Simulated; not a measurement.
# Mn2F4, r2SCAN +U: a self-consistent calculation at fixed positions

Program: an electronic-structure code (development build), plane waves with its own PAW datasets. The cell is strained, with displaced atoms. It was generated, and needn't be a real material.

## Input

Lengths are in Å, energies in eV and positions fractional. Keys for the starting density, mixing and convergence are left out.

```yaml
crystal:
  lattice:
    - [4.880684, -0.048847, -0.087869]
    - [-0.048847, 5.154734, 0.09771]
    - [-0.059678, 0.066363, 3.407567]
  atoms:
    - { symbol: Mn, position: [0.024923, 0.988698, 0.008409] }
    - { symbol: Mn, position: [0.50133, 0.527152, 0.501587] }
    - { symbol: F, position: [0.299847, 0.26979, 0.959249] }
    - { symbol: F, position: [0.187148, 0.794361, 0.494719] }
    - { symbol: F, position: [0.702712, 0.696025, 0.051875] }
    - { symbol: F, position: [0.777636, 0.194057, 0.472029] }
kpoints:
  mp_grid: { grid: [4, 4, 5], shift: [0.0, 0.5, 0.5] }
magnetization:
  spin_polarized: true
scf:
  occupations: { method: fermi_dirac }
hamiltonian:
  pseudopotentials: { kind: paw }
  xc: r2scan
  hubbard:
    projectors: all-electron-ortho-atomic
    sites:
      - { species: Mn, l: d, u_eff: 4.25 }
      - { species: F, l: p, u_eff: 0.0 }
    v: [{ species: [Mn, F], l: [d, p], v: 1.38, r_cut: 2.355 }]
basis:
  ecutwfc: 500
```

## Result

- Free energy: -11051.6540 eV per cell, -1841.9423 eV per atom (its zero depends on the PAW datasets)
- Energy extrapolated to zero smearing: -11051.6540 eV per cell
- Valence electrons: 58
- k-points at the start of the run: 40
- Spin: collinear
- Total spin moment of the cell: about 0.0 μB

Electrons near each atom are the smooth valence density's integral over a sphere (radii in Å: Mn 1.40, F 0.96). The spheres may overlap, only waves up to 11 Å⁻¹ are summed, and the values aren't ionic charges. The spin moments are the program's own, from other spheres that don't overlap.

| Atom | Electrons | Spin moment, μB |
|---|---|---|
| Mn 1 | 13.98 | 4.10 |
| Mn 2 | 13.85 | -4.16 |
| F 3 | 6.75 | 0.01 |
| F 4 | 6.77 | 0.03 |
| F 5 | 6.76 | -0.04 |
| F 6 | 6.71 | 0.01 |

Long-wave Fourier components of the smooth valence density, as its integral over the cell times exp(-iG·r), in electrons:

| h k l | d, Å | Re | Im |
|---|---|---|---|
| 0 1 0 | 5.151 | 1.26 | 2.77 |
| 1 0 0 | 4.878 | -0.42 | -1.36 |
| 1 -1 0 | 3.575 | 23.9 | -2.81 |
| 1 1 0 | 3.510 | 23.5 | -2.21 |
| 0 0 1 | 3.404 | -0.42 | -2.10 |
| 0 1 1 | 2.891 | 16.6 | -2.16 |
| 1 0 -1 | 2.838 | 10.1 | -1.21 |
| 0 1 -1 | 2.792 | 11.7 | -0.94 |
| 1 0 1 | 2.747 | 17.1 | -2.69 |
| 0 2 0 | 2.576 | 1.28 | -4.33 |
| 1 -1 -1 | 2.532 | 17.1 | -4.21 |
| 1 1 1 | 2.444 | -18.7 | -2.55 |
| 1 1 -1 | 2.443 | -16.0 | -0.06 |
| 2 0 0 | 2.439 | 1.87 | -4.63 |

This state isn't known to be the ground state.
